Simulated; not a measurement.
# RbH, PBE: a self-consistent calculation at fixed positions

Program: an electronic-structure code (development build), plane waves with its own PAW datasets. The cell is a known structure type with other elements put in, at an estimated volume. It was generated, and needn't be a real material.

## Input

Lengths are in Å, energies in eV and positions fractional. Keys for the starting density, mixing and convergence are left out.

```yaml
crystal:
  lattice:
    - [0.0, 3.245527, 3.245527]
    - [3.245527, 0.0, 3.245527]
    - [3.245527, 3.245527, 0.0]
  atoms:
    - { symbol: Rb, position: [0.0, 0.0, 0.0] }
    - { symbol: H, position: [0.5, 0.5, 0.5] }
kpoints:
  mp_grid: { grid: [5, 5, 5], shift: [0.0, 0.0, 0.0] }
magnetization:
  spin_polarized: false
scf:
  occupations: { method: gaussian, width: 0.1169 }
  lower_state_search: "off"
hamiltonian:
  pseudopotentials: { kind: paw }
  xc: pbe
basis:
  ecutwfc: 420
```

## Result

- Free energy: -3283.4653 eV per cell, -1641.7326 eV per atom (its zero depends on the PAW datasets)
- Energy extrapolated to zero smearing: -3283.4653 eV per cell
- Valence electrons: 10
- k-points at the start of the run: 10
- Spin: not polarised

Electrons near each atom are the smooth valence density's integral over a sphere (radii in Å: Rb 1.40, H 0.66). The spheres may overlap, only waves up to 11 Å⁻¹ are summed, and the values aren't ionic charges.

| Atom | Electrons |
|---|---|
| Rb 1 | 7.44 |
| H 2 | 0.57 |

Long-wave Fourier components of the smooth valence density, as its integral over the cell times exp(-iG·r), in electrons:

| h k l | d, Å | Re | Im |
|---|---|---|---|
| 0 0 1 | 3.748 | 4.29 | 0.00 |
| 0 1 0 | 3.748 | 4.29 | 0.00 |
| 1 0 0 | 3.748 | 4.29 | 0.00 |
| 1 1 1 | 3.748 | 4.29 | 0.00 |
| 0 1 1 | 3.245 | 5.51 | 0.00 |
| 1 0 1 | 3.245 | 5.51 | 0.00 |
| 1 1 0 | 3.245 | 5.51 | 0.00 |
| 0 1 -1 | 2.295 | 3.18 | 0.00 |
| 1 0 -1 | 2.295 | 3.18 | 0.00 |
| 1 1 2 | 2.295 | 3.18 | 0.00 |
| 1 -1 0 | 2.295 | 3.18 | 0.00 |
| 1 2 1 | 2.295 | 3.18 | 0.00 |
| 2 1 1 | 2.295 | 3.18 | 0.00 |
| 0 1 2 | 1.957 | 1.34 | 0.00 |

This state isn't known to be the ground state.
